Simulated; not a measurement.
# Cu2O4H4, a composed functional: a self-consistent calculation at fixed positions

Program: an electronic-structure code (development build), plane waves with its own PAW datasets. The cell is strained, with displaced atoms. It was generated, and needn't be a real material.

## Input

Lengths are in Å, energies in eV and positions fractional. Keys for the starting density, mixing and convergence are left out.

```yaml
crystal:
  lattice:
    - [3.006787, -0.00261, -0.016045]
    - [1.508085, -5.374202, -0.005616]
    - [0.028617, 0.002388, -5.357355]
  atoms:
    - { symbol: Cu, position: [0.201647, 0.638875, 0.752665] }
    - { symbol: Cu, position: [0.845442, 0.343559, 0.252129] }
    - { symbol: O, position: [0.535028, 0.884091, 0.738784] }
    - { symbol: O, position: [0.430841, 0.107629, 0.23959] }
    - { symbol: O, position: [0.844702, 0.402132, 0.800128] }
    - { symbol: O, position: [0.227604, 0.584573, 0.28153] }
    - { symbol: H, position: [0.492544, 0.979979, 0.605383] }
    - { symbol: H, position: [0.514393, 0.003548, 0.070142] }
    - { symbol: H, position: [0.869925, 0.182273, 0.785978] }
    - { symbol: H, position: [0.117591, 0.793052, 0.299208] }
kpoints:
  mp_grid: { grid: [6, 4, 4], shift: [0.5, 0.5, 0.0] }
magnetization:
  spin_polarized: false
scf:
  occupations: { method: fermi_dirac, width: 0.0415 }
  lower_state_search: "off"
hamiltonian:
  pseudopotentials: { kind: paw }
  xc: { exchange: { rpw86: 0.84, rpbe: 0.16 }, correlation: pbe }
basis:
  ecutwfc: 420
```

## Result

- Free energy: -15649.8669 eV per cell, -1564.9867 eV per atom (its zero depends on the PAW datasets)
- Energy extrapolated to zero smearing: -15649.8534 eV per cell
- Valence electrons: 66
- k-points at the start of the run: 48
- Spin: not polarised

Electrons near each atom are the smooth valence density's integral over a sphere (radii in Å: Cu 1.40, O 0.95, H 0.66). The spheres may overlap, only waves up to 11 Å⁻¹ are summed, and the values aren't ionic charges.

| Atom | Electrons |
|---|---|
| Cu 1 | 18.82 |
| Cu 2 | 18.87 |
| O 3 | 5.92 |
| O 4 | 5.75 |
| O 5 | 5.63 |
| O 6 | 5.68 |
| H 7 | 1.31 |
| H 8 | 0.83 |
| H 9 | 0.62 |
| H 10 | 0.73 |

Long-wave Fourier components of the smooth valence density, as its integral over the cell times exp(-iG·r), in electrons:

| h k l | d, Å | Re | Im |
|---|---|---|---|
| 0 1 0 | 5.373 | -19.4 | -1.17 |
| 0 0 1 | 5.357 | 0.68 | -0.01 |
| 0 1 -1 | 3.795 | 25.0 | -0.90 |
| 0 1 1 | 3.792 | -25.7 | -2.89 |
| 1 1 0 | 2.897 | 6.55 | -2.57 |
| 1 0 0 | 2.894 | 6.77 | -3.41 |
| 0 2 0 | 2.686 | -2.69 | -0.49 |
| 0 0 2 | 2.679 | -42.9 | 3.32 |
| 1 1 1 | 2.559 | -13.3 | -0.23 |
| 1 0 1 | 2.558 | 14.3 | -0.99 |
| 1 1 -1 | 2.538 | 12.8 | -2.48 |
| 1 0 -1 | 2.535 | -13.3 | 3.80 |
| 0 2 -1 | 2.402 | -10.9 | -1.30 |
| 0 2 1 | 2.401 | 11.2 | 2.50 |

This state isn't known to be the ground state.
